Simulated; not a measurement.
# Ca2H2Br2, HSE06: a self-consistent calculation at fixed positions

Program: an electronic-structure code (development build), plane waves with its own PAW datasets. The cell is a known structure type with other elements put in, at an estimated volume. It was generated, and needn't be a real material.

## Input

Lengths are in Å, energies in eV and positions fractional. Keys for the starting density, mixing and convergence are left out.

```yaml
crystal:
  lattice:
    - [3.831976, 0.0, 0.0]
    - [0.0, 3.831976, 0.0]
    - [0.0, 0.0, 8.41604]
  atoms:
    - { symbol: Ca, position: [0.0, 0.5, 0.16] }
    - { symbol: Ca, position: [0.5, 0.0, 0.84] }
    - { symbol: H, position: [0.0, 0.0, 0.0] }
    - { symbol: H, position: [0.5, 0.5, 0.0] }
    - { symbol: Br, position: [0.0, 0.5, 0.675] }
    - { symbol: Br, position: [0.5, 0.0, 0.325] }
kpoints:
  mp_grid: { grid: [3, 3, 1], shift: [0, 0, 0] }
magnetization:
  spin_polarized: false
scf:
  occupations: { method: cold, width: 0.0187 }
hamiltonian:
  pseudopotentials: { kind: paw }
  xc: hse06
basis:
  ecutwfc: 420
```

## Result

The hybrid ran on the mesh above. Its free energy and density were then corrected to a 5×5×2 mesh, by adding the change that a PBE run showed between the two meshes.

- Free energy: -9245.6770 eV per cell, -1540.9462 eV per atom (its zero depends on the PAW datasets)
- Valence electrons: 36
- k-points at the start of the run: 3
- Spin: not polarised

Electrons near each atom are the smooth valence density's integral over a sphere (radii in Å: Ca 1.40, H 0.66, Br 1.40). The spheres may overlap, only waves up to 11 Å⁻¹ are summed, and the values aren't ionic charges.

| Atom | Electrons |
|---|---|
| Ca 1 | 8.37 |
| Ca 2 | 8.37 |
| H 3 | 0.67 |
| H 4 | 0.67 |
| Br 5 | 6.14 |
| Br 6 | 6.14 |

Long-wave Fourier components of the smooth valence density, as its integral over the cell times exp(-iG·r), in electrons:

| h k l | d, Å | Re | Im |
|---|---|---|---|
| 0 0 1 | 8.416 | 5.93 | 0.00 |
| 0 0 2 | 4.208 | -9.32 | 0.00 |
| 0 1 1 | 3.487 | 0.00 | 3.91 |
| 0 1 -1 | 3.487 | 0.00 | -3.91 |
| 1 0 1 | 3.487 | 0.00 | -3.91 |
| 1 0 -1 | 3.487 | 0.00 | 3.91 |
| 0 1 2 | 2.833 | 0.00 | 13.8 |
| 0 1 -2 | 2.833 | 0.00 | -13.8 |
| 1 0 2 | 2.833 | 0.00 | -13.8 |
| 1 0 -2 | 2.833 | 0.00 | 13.8 |
| 0 0 3 | 2.805 | -4.13 | 0.00 |
| 1 1 0 | 2.710 | -13.3 | 0.00 |
| 1 -1 0 | 2.710 | -13.3 | 0.00 |
| 1 1 1 | 2.579 | -2.01 | 0.00 |

This state isn't known to be the ground state.
